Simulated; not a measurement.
# RuNd, PBE0: a self-consistent calculation at fixed positions

Program: an electronic-structure code (development build), plane waves with its own PAW datasets. The cell is a known structure type with other elements put in, at an estimated volume. It was generated, and needn't be a real material.

## Input

Lengths are in Å, energies in eV and positions fractional. Keys for the starting density, mixing and convergence are left out.

```yaml
crystal:
  lattice:
    - [3.474728, 0.0, 0.0]
    - [0.0, 3.474728, 0.0]
    - [0.0, 0.0, 3.627334]
  atoms:
    - { symbol: Ru, position: [0.0, 0.0, 0.0] }
    - { symbol: Nd, position: [0.5, 0.5, 0.5] }
kpoints:
  mp_grid: { grid: [3, 3, 3], shift: [0, 0, 0] }
magnetization:
  spin_polarized: false
scf:
  occupations: { method: fermi_dirac }
hamiltonian:
  pseudopotentials: { kind: paw }
  xc: pbe0
basis:
  ecutwfc: 420
```

## Result

The hybrid ran on the mesh above. Its free energy and density were then corrected to a 5×5×5 mesh, by adding the change that a PBE run showed between the two meshes.

- Free energy: -13208.9050 eV per cell, -6604.4525 eV per atom (its zero depends on the PAW datasets)
- Valence electrons: 30
- Spin: not polarised

Electrons near each atom are the smooth valence density's integral over a sphere (radii in Å: Ru 1.40, Nd 1.40). The spheres may overlap, only waves up to 11 Å⁻¹ are summed, and the values aren't ionic charges.

| Atom | Electrons |
|---|---|
| Ru 1 | 15.02 |
| Nd 2 | 11.49 |

Long-wave Fourier components of the smooth valence density, as its integral over the cell times exp(-iG·r), in electrons:

| h k l | d, Å | Re | Im |
|---|---|---|---|
| 0 0 1 | 3.627 | 3.34 | 0.00 |
| 0 1 0 | 3.475 | 3.33 | 0.00 |
| 1 0 0 | 3.475 | 3.33 | 0.00 |
| 0 1 1 | 2.509 | 12.8 | 0.00 |
| 0 1 -1 | 2.509 | 12.8 | 0.00 |
| 1 0 1 | 2.509 | 12.8 | 0.00 |
| 1 0 -1 | 2.509 | 12.8 | 0.00 |
| 1 1 0 | 2.457 | 12.5 | 0.00 |
| 1 -1 0 | 2.457 | 12.5 | 0.00 |
| 1 1 1 | 2.034 | 2.68 | 0.00 |
| 1 1 -1 | 2.034 | 2.68 | 0.00 |
| 1 -1 1 | 2.034 | 2.64 | 0.00 |
| 1 -1 -1 | 2.034 | 2.68 | 0.00 |
| 0 0 2 | 1.814 | 7.01 | 0.00 |

This state isn't known to be the ground state.
